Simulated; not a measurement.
# Fe2Al2, PBE: a self-consistent calculation at fixed positions

Program: an electronic-structure code (development build), plane waves with its own PAW datasets. The cell is strained, with displaced atoms. It was generated, and needn't be a real material.

## Input

Lengths are in Å, energies in eV and positions fractional. Keys for the starting density, mixing and convergence are left out.

```yaml
crystal:
  lattice:
    - [2.923703, 0.028529, -2.983748]
    - [0.020321, 2.969892, -0.008208]
    - [2.919829, 0.012113, 2.979873]
  atoms:
    - { symbol: Fe, position: [0.987357, 0.537527, 0.492543] }
    - { symbol: Fe, position: [0.51886, 0.49242, 0.979666] }
    - { symbol: Al, position: [0.016357, 0.001357, 0.022651] }
    - { symbol: Al, position: [0.520347, 0.031782, 0.50626] }
kpoints:
  mp_grid: { grid: [4, 6, 4], shift: [0.0, 0.5, 0.5] }
magnetization:
  spin_polarized: false
scf:
  occupations: { method: fermi_dirac }
  lower_state_search: "off"
hamiltonian:
  pseudopotentials: { kind: paw }
  xc: pbe
basis:
  ecutwfc: 420
```

## Result

- Free energy: -10036.8544 eV per cell, -2509.2136 eV per atom (its zero depends on the PAW datasets)
- Energy extrapolated to zero smearing: -10036.7571 eV per cell
- Valence electrons: 38
- k-points at the start of the run: 48
- Spin: not polarised

Electrons near each atom are the smooth valence density's integral over a sphere (radii in Å: Fe 1.40, Al 1.40). The spheres may overlap, only waves up to 11 Å⁻¹ are summed, and the values aren't ionic charges.

| Atom | Electrons |
|---|---|
| Fe 1 | 15.90 |
| Fe 2 | 15.87 |
| Al 3 | 2.49 |
| Al 4 | 2.51 |

Long-wave Fourier components of the smooth valence density, as its integral over the cell times exp(-iG·r), in electrons:

| h k l | d, Å | Re | Im |
|---|---|---|---|
| 1 0 0 | 4.176 | 0.06 | 2.70 |
| 0 0 1 | 4.171 | -0.11 | 0.94 |
| 1 0 -1 | 2.982 | -21.5 | 2.41 |
| 0 1 0 | 2.970 | -21.5 | 2.02 |
| 1 0 1 | 2.922 | -21.6 | -1.79 |
| 1 1 0 | 2.436 | 0.10 | 0.88 |
| 0 1 1 | 2.426 | -0.01 | -3.59 |
| 0 1 -1 | 2.412 | -0.37 | -1.93 |
| 1 -1 0 | 2.405 | 0.35 | -4.73 |
| 1 1 -1 | 2.110 | 17.1 | -3.49 |
| 1 -1 -1 | 2.098 | 16.6 | -0.23 |
| 1 1 1 | 2.097 | 17.2 | -0.41 |
| 2 0 0 | 2.088 | 16.9 | -0.63 |
| 0 0 2 | 2.086 | 16.8 | 3.04 |

This state isn't known to be the ground state.
